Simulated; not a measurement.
# Br2Fe2S4, LDA: a self-consistent calculation at fixed positions

Program: an electronic-structure code (development build), plane waves with its own PAW datasets. The cell is a known structure type with other elements put in, at an estimated volume. It was generated, and needn't be a real material.

## Input

Lengths are in Å, energies in eV and positions fractional. Keys for the starting density, mixing and convergence are left out.

```yaml
crystal:
  lattice:
    - [1.83792286, 1.06112212, 7.17532893]
    - [-1.83792286, 3.18336738, 0.0]
    - [1.83792286, 5.30561263, -7.17532893]
  atoms:
    - { symbol: Br, position: [0.312, 0.156, 0.844] }
    - { symbol: Br, position: [0.812, 0.156, 0.344] }
    - { symbol: Fe, position: [0.0, 0.0, 0.0], spin: 4, spin_axis: [0.20172, 0.58232, -0.78753] }
    - { symbol: Fe, position: [0.5, 0.0, 0.5], spin: -4, spin_axis: [0.20172, 0.58232, -0.78753] }
    - { symbol: S, position: [0.0426, 0.2713, 0.2287] }
    - { symbol: S, position: [0.5426, 0.2713, 0.7287] }
    - { symbol: S, position: [0.4682, 0.7341, 0.2659] }
    - { symbol: S, position: [0.9682, 0.7341, 0.7659] }
kpoints:
  mp_grid: { grid: [4, 6, 3], shift: [0.0, 0.0, 0.5] }
magnetization:
  noncollinear: true
  spin_orbit: false
scf:
  occupations: { method: fermi_dirac }
hamiltonian:
  pseudopotentials: { kind: paw }
  xc: lda
basis:
  ecutwfc: 420
```

## Result

- Free energy: -17704.0974 eV per cell, -2213.0122 eV per atom (its zero depends on the PAW datasets)
- Energy extrapolated to zero smearing: -17703.9693 eV per cell
- Valence electrons: 70
- k-points at the start of the run: 72 (the crystal's symmetry wasn't imposed)
- Spin: spinor wavefunctions
- Total spin moment of the cell: about (0.0, 0.0, 0.0) μB

Electrons near each atom are the smooth valence density's integral over a sphere (radii in Å: Br 1.40, Fe 1.40, S 1.32). The spheres may overlap, only waves up to 11 Å⁻¹ are summed, and the values aren't ionic charges. The spin moments are the program's own, under a smooth weight round each atom that overlaps its neighbours', so an atom can show some of a neighbour's spin and they needn't add up to the total.

| Atom | Electrons | Spin moment (x, y, z), μB |
|---|---|---|
| Br 1 | 5.93 | 0.01, 0.01, -0.02 |
| Br 2 | 5.93 | -0.01, -0.01, 0.02 |
| Fe 3 | 15.24 | 0.54, 1.56, -2.11 |
| Fe 4 | 15.24 | -0.54, -1.56, 2.11 |
| S 5 | 5.14 | 0.00, 0.01, -0.01 |
| S 6 | 5.14 | 0.00, -0.01, 0.01 |
| S 7 | 5.09 | 0.00, 0.00, 0.00 |
| S 8 | 5.09 | 0.00, 0.00, 0.00 |

Long-wave Fourier components of the smooth valence density, as its integral over the cell times exp(-iG·r), in electrons:

| h k l | d, Å | Re | Im |
|---|---|---|---|
| 1 0 -1 | 7.175 | 25.1 | -2.74 |
| 2 0 -2 | 3.588 | 21.7 | 3.92 |
| 0 1 0 | 3.149 | 25.2 | -4.89 |
| 1 0 1 | 3.149 | 25.2 | -4.88 |
| 0 1 2 | 3.149 | 25.2 | 4.89 |
| 1 -1 -1 | 3.053 | 10.6 | -4.91 |
| 0 0 2 | 3.053 | 10.6 | 4.91 |
| 1 1 1 | 3.053 | 10.6 | -4.91 |
| 1 1 -1 | 2.740 | 25.7 | 2.75 |
| 2 0 0 | 2.740 | 25.7 | 2.75 |
| 1 -1 -3 | 2.740 | 25.7 | 2.75 |
| 2 -1 -2 | 2.560 | 17.1 | 4.20 |
| 1 0 -3 | 2.560 | 17.1 | 4.20 |
| 2 1 0 | 2.560 | 17.1 | 4.20 |

This state isn't known to be the ground state.
